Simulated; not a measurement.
# Na2As4In2K4, a composed functional: a self-consistent calculation at fixed positions

Program: an electronic-structure code (development build), plane waves with its own PAW datasets. The cell is a slab in vacuum. It was generated, and needn't be a real material.

## Input

Lengths are in Å, energies in eV and positions fractional. Keys for the starting density, mixing and convergence are left out.

```yaml
crystal:
  lattice:
    - [6.803805, 0.0, 0.0]
    - [0.114056, 6.692472, 0.0]
    - [0.0, 0.0, 23.22370515]
  atoms:
    - { symbol: Na, position: [0.192901, 0.050223, 0.37794089] }
    - { symbol: Na, position: [0.726502, 0.04849, 0.37003051] }
    - { symbol: As, position: [0.461766, 0.747859, 0.4387291] }
    - { symbol: As, position: [0.949317, 0.844861, 0.62941723] }
    - { symbol: As, position: [0.449168, 0.239662, 0.63399467] }
    - { symbol: As, position: [0.967913, 0.323122, 0.43209861] }
    - { symbol: In, position: [0.725141, 0.537358, 0.37349246] }
    - { symbol: In, position: [0.188711, 0.562744, 0.36600534] }
    - { symbol: K, position: [0.461811, 0.809409, 0.57323007] }
    - { symbol: K, position: [0.936775, 0.795137, 0.48683725] }
    - { symbol: K, position: [0.42832, 0.232529, 0.47654245] }
    - { symbol: K, position: [0.92376, 0.335836, 0.57993981] }
kpoints:
  mp_grid: { grid: [3, 3, 1], shift: [0.5, 0.0, 0.0] }
magnetization:
  spin_polarized: false
scf:
  occupations: { method: fermi_dirac }
  lower_state_search: "off"
hamiltonian:
  pseudopotentials: { kind: paw }
  xc: { exchange: { rpbe: 0.61, slater: 0.39 }, correlation: pbe }
efield:
  axis: 3
  dipole_correction: true
  amplitude: -0.259
basis:
  ecutwfc: 420
```

## Result

- Free energy: -39318.9888 eV per cell, -3276.5824 eV per atom (its zero depends on the PAW datasets)
- Energy extrapolated to zero smearing: -39318.7713 eV per cell
- Valence electrons: 140
- k-points at the start of the run: 5
- Spin: not polarised

Electrons near each atom are the smooth valence density's integral over a sphere (radii in Å: Na 1.40, As 1.40, In 1.40, K 1.40). The spheres may overlap, only waves up to 11 Å⁻¹ are summed, and the values aren't ionic charges.

| Atom | Electrons |
|---|---|
| Na 1 | 8.32 |
| Na 2 | 8.25 |
| As 3 | 13.97 |
| As 4 | 13.60 |
| As 5 | 13.58 |
| As 6 | 14.10 |
| In 7 | 11.45 |
| In 8 | 11.40 |
| K 9 | 7.85 |
| K 10 | 7.85 |
| K 11 | 7.85 |
| K 12 | 7.81 |

Long-wave Fourier components of the smooth valence density, as the integral over the cell of the density times exp(-iG·r), in electrons:

| h k l | d, Å | Re | Im |
|---|---|---|---|
| 0 0 1 | 23.224 | -111 | -14.9 |
| 0 0 2 | 11.612 | 41.9 | 24.1 |
| 0 0 3 | 7.741 | 25.7 | -25.4 |
| 1 0 0 | 6.803 | 3.86 | 1.93 |
| 0 1 0 | 6.692 | -1.91 | 1.53 |
| 1 0 1 | 6.529 | -2.94 | -5.00 |
| 1 0 -1 | 6.529 | -2.12 | 1.92 |
| 0 1 1 | 6.431 | 4.71 | 10.8 |
| 0 1 -1 | 6.431 | -1.65 | -14.6 |
| 1 0 2 | 5.870 | 0.28 | 4.60 |
| 1 0 -2 | 5.870 | -1.74 | -3.77 |
| 0 0 4 | 5.806 | -57.1 | 20.6 |
| 0 1 2 | 5.798 | -4.14 | -14.2 |
| 0 1 -2 | 5.798 | 2.50 | 19.7 |

This state isn't known to be the ground state.
